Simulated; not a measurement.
# Pb2Cl6, a composed functional: a self-consistent calculation at fixed positions

Program: an electronic-structure code (development build), plane waves with its own PAW datasets. The cell is a known structure type with other elements put in, at an estimated volume. It was generated, and needn't be a real material.

## Input

Lengths are in Å, energies in eV and positions fractional. Keys for the starting density, mixing and convergence are left out.

```yaml
crystal:
  lattice:
    - [5.719108, 0.0, 0.0]
    - [0.0, 5.719108, 0.0]
    - [0.0, 0.0, 5.719108]
  atoms:
    - { symbol: Pb, position: [0.0, 0.0, 0.0] }
    - { symbol: Pb, position: [0.5, 0.5, 0.5] }
    - { symbol: Cl, position: [0.25, 0.0, 0.5] }
    - { symbol: Cl, position: [0.5, 0.75, 0.0] }
    - { symbol: Cl, position: [0.75, 0.0, 0.5] }
    - { symbol: Cl, position: [0.5, 0.25, 0.0] }
    - { symbol: Cl, position: [0.0, 0.5, 0.75] }
    - { symbol: Cl, position: [0.0, 0.5, 0.25] }
kpoints:
  mp_grid: { grid: [3, 3, 3], shift: [0.5, 0.5, 0.5] }
magnetization:
  spin_polarized: false
scf:
  occupations: { method: fermi_dirac, width: 0.0326 }
  lower_state_search: "off"
hamiltonian:
  pseudopotentials: { kind: paw }
  xc: { exchange: r2scan, correlation: pbe }
basis:
  ecutwfc: 500
```

## Result

- Free energy: -30346.1935 eV per cell, -3793.2742 eV per atom (its zero depends on the PAW datasets)
- Energy extrapolated to zero smearing: -30346.1504 eV per cell
- Valence electrons: 70
- k-points at the start of the run: 4
- Spin: not polarised

Electrons near each atom are the smooth valence density's integral over a sphere (radii in Å: Pb 1.40, Cl 1.28). The spheres may overlap, only waves up to 11 Å⁻¹ are summed, and the values aren't ionic charges.

| Atom | Electrons |
|---|---|
| Pb 1 | 11.62 |
| Pb 2 | 11.62 |
| Cl 3 | 6.14 |
| Cl 4 | 6.14 |
| Cl 5 | 6.14 |
| Cl 6 | 6.14 |
| Cl 7 | 6.14 |
| Cl 8 | 6.14 |

Long-wave Fourier components of the smooth valence density, as its integral over the cell times exp(-iG·r), in electrons:

| h k l | d, Å | Re | Im |
|---|---|---|---|
| 0 1 1 | 4.044 | 9.14 | 0.00 |
| 0 1 -1 | 4.044 | 9.14 | 0.00 |
| 1 0 1 | 4.044 | 9.14 | 0.00 |
| 1 0 -1 | 4.044 | 9.14 | 0.00 |
| 1 1 0 | 4.044 | 9.14 | 0.00 |
| 1 -1 0 | 4.044 | 9.14 | 0.00 |
| 0 0 2 | 2.860 | 20.4 | 0.00 |
| 0 2 0 | 2.860 | 20.4 | 0.00 |
| 2 0 0 | 2.860 | 20.4 | 0.00 |
| 0 1 2 | 2.558 | 10.7 | 0.00 |
| 0 1 -2 | 2.558 | 10.7 | 0.00 |
| 0 2 1 | 2.558 | -10.7 | 0.00 |
| 0 2 -1 | 2.558 | -10.7 | 0.00 |
| 1 0 2 | 2.558 | -10.7 | 0.00 |

This state isn't known to be the ground state.
